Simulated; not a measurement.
# S4Bi3Ta, r2SCAN: a self-consistent calculation at fixed positions

Program: an electronic-structure code (development build), plane waves with its own PAW datasets. The cell is a slab in vacuum. It was generated, and needn't be a real material.

## Input

Lengths are in Å, energies in eV and positions fractional. Keys for the starting density, mixing and convergence are left out.

```yaml
crystal:
  lattice:
    - [10.554692, 0.0, 0.0]
    - [0.080739, -6.521393, 0.0]
    - [0.0, 0.0, 18.56693969]
  atoms:
    - { symbol: S, position: [0.139718, 0.233068, 0.49500298] }
    - { symbol: S, position: [0.624522, 0.38324, 0.53724776] }
    - { symbol: S, position: [0.799143, 0.866774, 0.46801365] }
    - { symbol: S, position: [0.438004, 0.865147, 0.48137722] }
    - { symbol: Bi, position: [0.12652, 0.741588, 0.53481388] }
    - { symbol: Bi, position: [0.865876, 0.400518, 0.45780296] }
    - { symbol: Bi, position: [0.378933, 0.432957, 0.46290133] }
    - { symbol: Ta, position: [0.620364, 0.752344, 0.54219704] }
kpoints:
  mp_grid: { grid: [2, 3, 1], shift: [0.0, 0.0, 0.0] }
magnetization:
  spin_polarized: false
scf:
  occupations: { method: cold, width: 0.1759 }
  lower_state_search: "off"
hamiltonian:
  pseudopotentials: { kind: paw }
  xc: r2scan
efield:
  axis: 3
  dipole_correction: true
basis:
  ecutwfc: 500
```

## Result

- Free energy: -50796.1592 eV per cell, -6349.5199 eV per atom (its zero depends on the PAW datasets)
- Energy extrapolated to zero smearing: -50796.1602 eV per cell
- Valence electrons: 82
- k-points at the start of the run: 4
- Spin: not polarised

Electrons near each atom are the smooth valence density's integral over a sphere (radii in Å: S 1.32, Bi 1.40, Ta 1.40). The spheres may overlap, only waves up to 11 Å⁻¹ are summed, and the values aren't ionic charges.

| Atom | Electrons |
|---|---|
| S 1 | 5.00 |
| S 2 | 5.23 |
| S 3 | 5.15 |
| S 4 | 5.24 |
| Bi 5 | 12.56 |
| Bi 6 | 12.53 |
| Bi 7 | 12.57 |
| Ta 8 | 10.98 |

Long-wave Fourier components of the smooth valence density, as its integral over the cell times exp(-iG·r), in electrons:

| h k l | d, Å | Re | Im |
|---|---|---|---|
| 0 0 1 | 18.567 | -78.2 | -1.43 |
| 1 0 0 | 10.554 | -3.54 | 1.81 |
| 0 0 2 | 9.284 | 67.8 | 2.67 |
| 1 0 1 | 9.175 | 3.68 | -2.38 |
| 1 0 -1 | 9.175 | 3.00 | -0.46 |
| 1 0 2 | 6.971 | -3.43 | 2.03 |
| 1 0 -2 | 6.971 | -2.18 | -1.26 |
| 0 1 0 | 6.521 | -18.7 | 9.99 |
| 0 0 3 | 6.189 | -53.2 | -3.54 |
| 0 1 1 | 6.153 | 11.1 | -6.39 |
| 0 1 -1 | 6.153 | 24.4 | -12.7 |
| 1 1 0 | 5.579 | 1.73 | -3.36 |
| 1 -1 0 | 5.517 | 1.79 | 2.97 |
| 1 1 1 | 5.343 | -1.98 | 4.26 |

This state isn't known to be the ground state.
